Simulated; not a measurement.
# Pd2TbIn, a composed functional: a self-consistent calculation at fixed positions

Program: an electronic-structure code (development build), plane waves with its own PAW datasets. The cell is a known structure type with other elements put in, then strained and with its atoms displaced. It was generated, and needn't be a real material.

## Input

Lengths are in Å, energies in eV and positions fractional. Keys for the starting density, mixing and convergence are left out.

```yaml
crystal:
  lattice:
    - [0.011052, 3.611822, 3.394799]
    - [3.28991, 0.11121, 3.294641]
    - [3.263218, 3.484972, 0.137902]
  atoms:
    - { symbol: Pd, position: [0.19604, 0.275764, 0.284699] }
    - { symbol: Pd, position: [0.755331, 0.743758, 0.740228] }
    - { symbol: Tb, position: [0.487191, 0.449676, 0.571327] }
    - { symbol: In, position: [0.017835, 0.028746, 0.995879] }
kpoints:
  mp_grid: { grid: [5, 5, 5], shift: [0.0, 0.0, 0.0] }
magnetization:
  spin_polarized: false
scf:
  occupations: { method: tetrahedron }
  lower_state_search: "off"
hamiltonian:
  pseudopotentials: { kind: paw }
  xc:
    exchange: { pbe: { weight: 1.0, kappa: 0.532, mu: 0.1191 } }
    correlation: { pbe: { weight: 1.0, beta: 0.0356 } }
basis:
  ecutwfc: 420
```

## Result

- Free energy: -29170.5178 eV per cell, -7292.6294 eV per atom (its zero depends on the PAW datasets)
- Valence electrons: 68
- k-points at the start of the run: 63
- Spin: not polarised

Electrons near each atom are the smooth valence density's integral over a sphere (radii in Å: Pd 1.40, Tb 1.40, In 1.40). The spheres may overlap, only waves up to 11 Å⁻¹ are summed, and the values aren't ionic charges.

| Atom | Electrons |
|---|---|
| Pd 1 | 17.38 |
| Pd 2 | 17.36 |
| Tb 3 | 17.08 |
| In 4 | 11.64 |

Long-wave Fourier components of the smooth valence density, as its integral over the cell times exp(-iG·r), in electrons:

| h k l | d, Å | Re | Im |
|---|---|---|---|
| 1 1 1 | 3.955 | -3.48 | -1.72 |
| 1 0 0 | 3.936 | 0.41 | -1.37 |
| 0 1 0 | 3.790 | -6.79 | -5.70 |
| 0 0 1 | 3.748 | -6.99 | 6.40 |
| 1 0 1 | 3.486 | -5.26 | -7.34 |
| 0 1 1 | 3.271 | -3.60 | 0.48 |
| 1 1 0 | 3.270 | -5.47 | 0.18 |
| 2 1 1 | 2.473 | 34.5 | 1.18 |
| 1 -1 0 | 2.392 | 32.7 | 2.00 |
| 1 1 2 | 2.379 | 32.2 | -7.13 |
| 1 2 1 | 2.326 | 32.0 | -0.93 |
| 0 1 -1 | 2.305 | 30.0 | 5.46 |
| 1 0 -1 | 2.299 | 29.9 | 7.69 |
| 2 0 1 | 2.120 | -6.52 | 0.51 |

This state isn't known to be the ground state.
